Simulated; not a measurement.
# Zn2Ir8PdRb2, PBE: a self-consistent calculation at fixed positions

Program: an electronic-structure code (development build), plane waves with its own PAW datasets. The cell is disordered. It was generated, and needn't be a real material.

## Input

Lengths are in Å, energies in eV and positions fractional. Keys for the starting density, mixing and convergence are left out.

```yaml
crystal:
  lattice:
    - [7.122293, -0.518383, -1.502825]
    - [0.377856, 6.97808, -0.835946]
    - [-0.802479, 0.54899, 5.170305]
  atoms:
    - { symbol: Zn, position: [0.147997, 0.151838, 0.784982] }
    - { symbol: Zn, position: [0.566888, 0.407213, 0.42639] }
    - { symbol: Ir, position: [0.022108, 0.364407, 0.322414] }
    - { symbol: Ir, position: [0.687006, 0.189972, 0.015067] }
    - { symbol: Ir, position: [0.794188, 0.135762, 0.528238] }
    - { symbol: Ir, position: [0.0424, 0.87425, 0.479344] }
    - { symbol: Ir, position: [0.424504, 0.938054, 0.963395] }
    - { symbol: Ir, position: [0.321964, 0.647265, 0.474529] }
    - { symbol: Pd, position: [0.44849, 0.096254, 0.539435] }
    - { symbol: Rb, position: [0.694012, 0.612973, 0.965057] }
    - { symbol: Rb, position: [0.138357, 0.555545, 0.88061] }
    - { symbol: Ir, position: [0.623263, 0.807524, 0.433698] }
    - { symbol: Ir, position: [0.951887, 0.961821, 0.979616] }
kpoints:
  mp_grid: { grid: [3, 3, 4], shift: [0.0, 0.0, 0.0] }
magnetization:
  spin_polarized: false
scf:
  occupations: { method: fermi_dirac }
  lower_state_search: "off"
hamiltonian:
  pseudopotentials: { kind: paw }
  xc: pbe
basis:
  ecutwfc: 420
```

## Result

- Free energy: -115615.6168 eV per cell, -8893.5090 eV per atom (its zero depends on the PAW datasets)
- Energy extrapolated to zero smearing: -115615.3352 eV per cell
- Valence electrons: 196
- k-points at the start of the run: 19
- Spin: not polarised

Electrons near each atom are the smooth valence density's integral over a sphere (radii in Å: Zn 1.40, Ir 1.40, Pd 1.40, Rb 1.40). The spheres may overlap, only waves up to 11 Å⁻¹ are summed, and the values aren't ionic charges.

| Atom | Electrons |
|---|---|
| Zn 1 | 11.75 |
| Zn 2 | 11.41 |
| Ir 3 | 15.70 |
| Ir 4 | 15.98 |
| Ir 5 | 16.19 |
| Ir 6 | 15.89 |
| Ir 7 | 15.89 |
| Ir 8 | 15.90 |
| Pd 9 | 17.44 |
| Rb 10 | 7.69 |
| Rb 11 | 7.64 |
| Ir 12 | 15.95 |
| Ir 13 | 15.92 |

Long-wave Fourier components of the smooth valence density, as its integral over the cell times exp(-iG·r), in electrons:

| h k l | d, Å | Re | Im |
|---|---|---|---|
| 0 1 0 | 7.037 | 39.4 | -7.37 |
| 1 0 0 | 6.812 | -5.24 | 8.78 |
| 0 0 1 | 4.910 | -29.3 | -0.96 |
| 1 0 -1 | 4.904 | -0.23 | 6.88 |
| 1 -1 0 | 4.898 | -15.9 | 14.9 |
| 1 1 0 | 4.891 | 15.5 | 2.80 |
| 0 1 -1 | 4.066 | 4.17 | -22.4 |
| 1 1 -1 | 4.060 | -6.53 | -6.31 |
| 0 1 1 | 3.988 | 10.7 | 14.0 |
| 1 -1 -1 | 3.987 | -10.8 | -14.2 |
| 0 2 0 | 3.518 | 4.84 | -7.17 |
| 1 0 1 | 3.441 | 21.9 | 5.66 |
| 2 0 -1 | 3.434 | -7.06 | 12.1 |
| 2 0 0 | 3.406 | 21.2 | -13.2 |

This state isn't known to be the ground state.
